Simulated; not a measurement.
# F6KYCs2, r2SCAN: a self-consistent calculation at fixed positions

Program: an electronic-structure code (development build), plane waves with its own PAW datasets. The cell is strained, with displaced atoms. It was generated, and needn't be a real material.

## Input

Lengths are in Å, energies in eV and positions fractional. Keys for the starting density, mixing and convergence are left out.

```yaml
crystal:
  lattice:
    - [-0.000927, 4.785042, 4.785676]
    - [4.783798, 0.000545, 4.784204]
    - [4.78357, 4.783342, 0.000773]
  atoms:
    - { symbol: F, position: [0.777884, 0.220535, 0.223019] }
    - { symbol: F, position: [0.223951, 0.772342, 0.223665] }
    - { symbol: F, position: [0.229825, 0.772465, 0.773559] }
    - { symbol: F, position: [0.771783, 0.228003, 0.772384] }
    - { symbol: F, position: [0.215799, 0.222142, 0.775593] }
    - { symbol: F, position: [0.76989, 0.781656, 0.223145] }
    - { symbol: K, position: [0.495624, 0.503552, 0.498485] }
    - { symbol: "Y", position: [0.996325, 0.994781, 0.006737] }
    - { symbol: Cs, position: [0.251575, 0.252189, 0.24878] }
    - { symbol: Cs, position: [0.744423, 0.753705, 0.753948] }
kpoints:
  mp_grid: { grid: [3, 3, 3], shift: [0.0, 0.0, 0.0] }
magnetization:
  spin_polarized: false
scf:
  occupations: { method: fermi_dirac }
  lower_state_search: "off"
hamiltonian:
  pseudopotentials: { kind: paw }
  xc: r2scan
basis:
  ecutwfc: 500
```

## Result

- Free energy: -21651.0499 eV per cell, -2165.1050 eV per atom (its zero depends on the PAW datasets)
- Energy extrapolated to zero smearing: -21651.0499 eV per cell
- Valence electrons: 80
- k-points at the start of the run: 14
- Spin: not polarised

Electrons near each atom are the smooth valence density's integral over a sphere (radii in Å: F 0.96, K 1.40, Y 1.40, Cs 1.40). The spheres may overlap, only waves up to 11 Å⁻¹ are summed, and the values aren't ionic charges.

| Atom | Electrons |
|---|---|
| F 1 | 6.75 |
| F 2 | 6.74 |
| F 3 | 6.74 |
| F 4 | 6.73 |
| F 5 | 6.74 |
| F 6 | 6.75 |
| K 7 | 7.86 |
| Y 8 | 9.18 |
| Cs 9 | 6.67 |
| Cs 10 | 6.67 |

Long-wave Fourier components of the smooth valence density, as its integral over the cell times exp(-iG·r), in electrons:

| h k l | d, Å | Re | Im |
|---|---|---|---|
| 1 0 0 | 5.526 | 6.99 | 0.06 |
| 1 1 1 | 5.524 | 8.03 | 0.19 |
| 0 1 0 | 5.524 | 7.57 | 0.42 |
| 0 0 1 | 5.523 | 7.54 | -0.32 |
| 1 1 0 | 4.785 | 17.3 | 0.25 |
| 0 1 1 | 4.784 | 17.2 | -0.22 |
| 1 0 1 | 4.784 | 17.1 | 0.21 |
| 2 1 1 | 3.384 | 8.52 | -1.09 |
| 1 0 -1 | 3.383 | 8.35 | 0.59 |
| 1 -1 0 | 3.383 | 8.18 | 1.49 |
| 1 2 1 | 3.383 | 8.62 | -0.35 |
| 1 1 2 | 3.382 | 8.35 | -0.35 |
| 0 1 -1 | 3.382 | 8.34 | 0.66 |
| 2 1 0 | 2.886 | -1.85 | -0.18 |

This state isn't known to be the ground state.
